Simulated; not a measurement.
# Li2SnZn, a composed functional: a self-consistent calculation at fixed positions

Program: an electronic-structure code (development build), plane waves with its own PAW datasets. The cell is strained, with displaced atoms. It was generated, and needn't be a real material.

## Input

Lengths are in Å, energies in eV and positions fractional. Keys for the starting density, mixing and convergence are left out.

```yaml
crystal:
  lattice:
    - [-0.004033, 3.357486, 3.364786]
    - [3.355154, 0.001678, 3.359075]
    - [3.357663, 3.354284, -0.000831]
  atoms:
    - { symbol: Li, position: [0.294858, 0.181449, 0.201116] }
    - { symbol: Li, position: [0.724517, 0.721879, 0.816995] }
    - { symbol: Sn, position: [0.031096, 0.008492, 0.950681] }
    - { symbol: Zn, position: [0.489099, 0.427494, 0.546168] }
kpoints:
  mp_grid: { grid: [3, 3, 3], shift: [0, 0, 0] }
magnetization:
  spin_polarized: false
scf:
  occupations: { method: fermi_dirac, width: 0.0661 }
hamiltonian:
  pseudopotentials: { kind: paw }
  xc: { exchange: pbesol, correlation: pbesol, exx: { coeff: 0.292 } }
basis:
  ecutwfc: 420
```

## Result

The hybrid ran on the mesh above. Its free energy and density were then corrected to a 5×5×5 mesh, by adding the change that a PBEsol run showed between the two meshes.

- Free energy: -9679.9277 eV per cell, -2419.9819 eV per atom (its zero depends on the PAW datasets)
- Valence electrons: 32
- k-points at the start of the run: 14
- Spin: not polarised

Electrons near each atom are the smooth valence density's integral over a sphere (radii in Å: Li 1.40, Sn 1.40, Zn 1.40). The spheres may overlap, only waves up to 11 Å⁻¹ are summed, and the values aren't ionic charges.

| Atom | Electrons |
|---|---|
| Li 1 | 2.76 |
| Li 2 | 2.74 |
| Sn 3 | 12.22 |
| Zn 4 | 10.97 |

Long-wave Fourier components of the smooth valence density, as its integral over the cell times exp(-iG·r), in electrons:

| h k l | d, Å | Re | Im |
|---|---|---|---|
| 1 0 0 | 3.883 | -0.76 | -2.52 |
| 0 0 1 | 3.878 | 1.84 | 5.65 |
| 1 1 1 | 3.877 | -0.55 | -1.81 |
| 0 1 0 | 3.874 | 1.84 | -4.55 |
| 1 1 0 | 3.362 | 12.6 | 1.35 |
| 0 1 1 | 3.358 | 14.1 | 2.89 |
| 1 0 1 | 3.355 | 13.7 | -0.51 |
| 1 0 -1 | 2.378 | 15.1 | -0.55 |
| 2 1 1 | 2.377 | 16.4 | 1.74 |
| 1 -1 0 | 2.374 | 15.9 | -4.75 |
| 1 2 1 | 2.374 | 14.6 | 6.10 |
| 0 1 -1 | 2.373 | 14.3 | 3.78 |
| 1 1 2 | 2.373 | 15.8 | 2.21 |
| 2 1 0 | 2.029 | 0.28 | -5.72 |

This state isn't known to be the ground state.
